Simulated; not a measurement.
# Zn2Au2H2, a composed functional +U: a self-consistent calculation at fixed positions

Program: an electronic-structure code (development build), plane waves with its own PAW datasets. The cell is a known structure type with other elements put in, at an estimated volume. It was generated, and needn't be a real material.

## Input

Lengths are in Å, energies in eV and positions fractional. Keys for the starting density, mixing and convergence are left out.

```yaml
crystal:
  lattice:
    - [3.730891, 0.0, 0.0]
    - [-1.865446, 3.231048, 0.0]
    - [0.0, 0.0, 7.555036]
  atoms:
    - { symbol: Zn, position: [0.3333, 0.6667, 0.75] }
    - { symbol: Zn, position: [0.6666, 0.3333, 0.25] }
    - { symbol: Au, position: [0.3333, 0.6667, 0.25] }
    - { symbol: Au, position: [0.6666, 0.3333, 0.75] }
    - { symbol: H, position: [0.0, 0.0, 0.0] }
    - { symbol: H, position: [0.0, 0.0, 0.5] }
kpoints:
  mp_grid: { grid: [6, 6, 3], shift: [0.0, 0.0, 0.0] }
magnetization:
  spin_polarized: false
scf:
  occupations: { method: fermi_dirac }
  lower_state_search: "off"
hamiltonian:
  pseudopotentials: { kind: paw }
  xc:
    exchange: { pbe: { weight: 1.0, kappa: 1.067, mu: 0.1527 } }
    correlation: { pbe: { weight: 1.0, beta: 0.0853 } }
  hubbard:
    projectors: all-electron-ortho-atomic
    sites: [{ species: Au, l: d, u_eff: 7.79 }]
basis:
  ecutwfc: 420
```

## Result

- Free energy: -32660.3945 eV per cell, -5443.3991 eV per atom (its zero depends on the PAW datasets)
- Energy extrapolated to zero smearing: -32660.3652 eV per cell
- Valence electrons: 64
- k-points at the start of the run: 26
- Spin: not polarised

Electrons near each atom are the smooth valence density's integral over a sphere (radii in Å: Zn 1.40, Au 1.40, H 0.66). The spheres may overlap, only waves up to 11 Å⁻¹ are summed, and the values aren't ionic charges.

| Atom | Electrons |
|---|---|
| Zn 1 | 12.38 |
| Zn 2 | 12.38 |
| Au 3 | 18.39 |
| Au 4 | 18.39 |
| H 5 | 0.45 |
| H 6 | 0.45 |

Eigenvalues of the Hubbard occupation matrices (for one spin):

- Au 3 5d: 0.98 0.98 0.99 0.99 0.99
- Au 4 5d: 0.98 0.98 0.99 0.99 0.99

Long-wave Fourier components of the smooth valence density, as its integral over the cell times exp(-iG·r), in electrons:

| h k l | d, Å | Re | Im |
|---|---|---|---|
| 0 0 2 | 3.777 | -45.0 | 0.00 |
| 0 1 0 | 3.231 | -19.8 | 0.00 |
| 1 0 0 | 3.231 | -19.9 | -0.01 |
| 1 -1 0 | 3.231 | -19.9 | -0.01 |
| 0 1 1 | 2.971 | 5.75 | 0.00 |
| 0 1 -1 | 2.971 | -5.75 | 0.00 |
| 1 0 1 | 2.971 | -5.75 | 0.00 |
| 1 0 -1 | 2.971 | 5.75 | 0.00 |
| 1 -1 1 | 2.971 | 5.75 | 0.00 |
| 1 -1 -1 | 2.971 | -5.75 | 0.00 |
| 0 1 2 | 2.455 | 17.9 | 0.00 |
| 0 1 -2 | 2.455 | 17.9 | 0.00 |
| 1 0 2 | 2.455 | 17.9 | 0.01 |
| 1 0 -2 | 2.455 | 17.9 | 0.01 |

This state isn't known to be the ground state.
